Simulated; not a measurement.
# Mn2N2, LDA +U: a self-consistent calculation at fixed positions

Program: an electronic-structure code (development build), plane waves with its own PAW datasets. The cell is a known structure type with other elements put in, at an estimated volume. It was generated, and needn't be a real material.

## Input

Lengths are in Å, energies in eV and positions fractional. Keys for the starting density, mixing and convergence are left out.

```yaml
crystal:
  lattice:
    - [2.10979021, 2.10979021, 0.0]
    - [-2.10979021, 2.10979021, 0.0]
    - [0.0, 0.0, 4.21958041]
  atoms:
    - { symbol: Mn, position: [0.0, 0.0, 0.0], spin: 4.0 }
    - { symbol: Mn, position: [0.5, 0.5, 0.5], spin: -4.0 }
    - { symbol: "N", position: [0.0, 0.0, 0.5] }
    - { symbol: "N", position: [0.5, 0.5, 0.0] }
kpoints:
  mp_grid: { grid: [6, 6, 4], shift: [0.0, 0.0, 0.5] }
magnetization:
  spin_polarized: true
scf:
  occupations: { method: gaussian, width: 0.0633 }
hamiltonian:
  pseudopotentials: { kind: paw }
  xc: lda
  hubbard:
    projectors: all-electron-ortho-atomic
    sites: [{ species: Mn, l: d, u_eff: 2.66 }]
basis:
  ecutwfc: 420
```

## Result

- Free energy: -8427.8844 eV per cell, -2106.9711 eV per atom (its zero depends on the PAW datasets)
- Energy extrapolated to zero smearing: -8427.8833 eV per cell
- Valence electrons: 40
- k-points at the start of the run: 20
- Spin: collinear
- Total spin moment of the cell: about 0.0 μB

Electrons near each atom are the smooth valence density's integral over a sphere (radii in Å: Mn 1.40, N 1.02). The spheres may overlap, only waves up to 11 Å⁻¹ are summed, and the values aren't ionic charges. The spin moments are the program's own, from other spheres that don't overlap.

| Atom | Electrons | Spin moment, μB |
|---|---|---|
| Mn 1 | 14.85 | 3.42 |
| Mn 2 | 14.85 | -3.42 |
| N 3 | 4.92 | 0.00 |
| N 4 | 4.92 | 0.00 |

Long-wave Fourier components of the smooth valence density, as its integral over the cell times exp(-iG·r), in electrons:

| h k l | d, Å | Re | Im |
|---|---|---|---|
| 0 1 1 | 2.436 | 12.3 | 0.00 |
| 0 1 -1 | 2.436 | 12.3 | 0.00 |
| 1 0 1 | 2.436 | 12.3 | 0.00 |
| 1 0 -1 | 2.436 | 12.3 | 0.00 |
| 1 1 0 | 2.110 | 20.3 | 0.00 |
| 1 -1 0 | 2.110 | 20.3 | 0.00 |
| 0 0 2 | 2.110 | 20.3 | 0.00 |
| 0 2 0 | 1.492 | 12.3 | 0.00 |
| 2 0 0 | 1.492 | 12.3 | 0.00 |
| 1 1 2 | 1.492 | 12.3 | 0.00 |
| 1 1 -2 | 1.492 | 12.3 | 0.00 |
| 1 -1 2 | 1.492 | 12.3 | 0.00 |
| 1 -1 -2 | 1.492 | 12.3 | 0.00 |
| 1 2 1 | 1.272 | 6.63 | 0.00 |

This state isn't known to be the ground state.
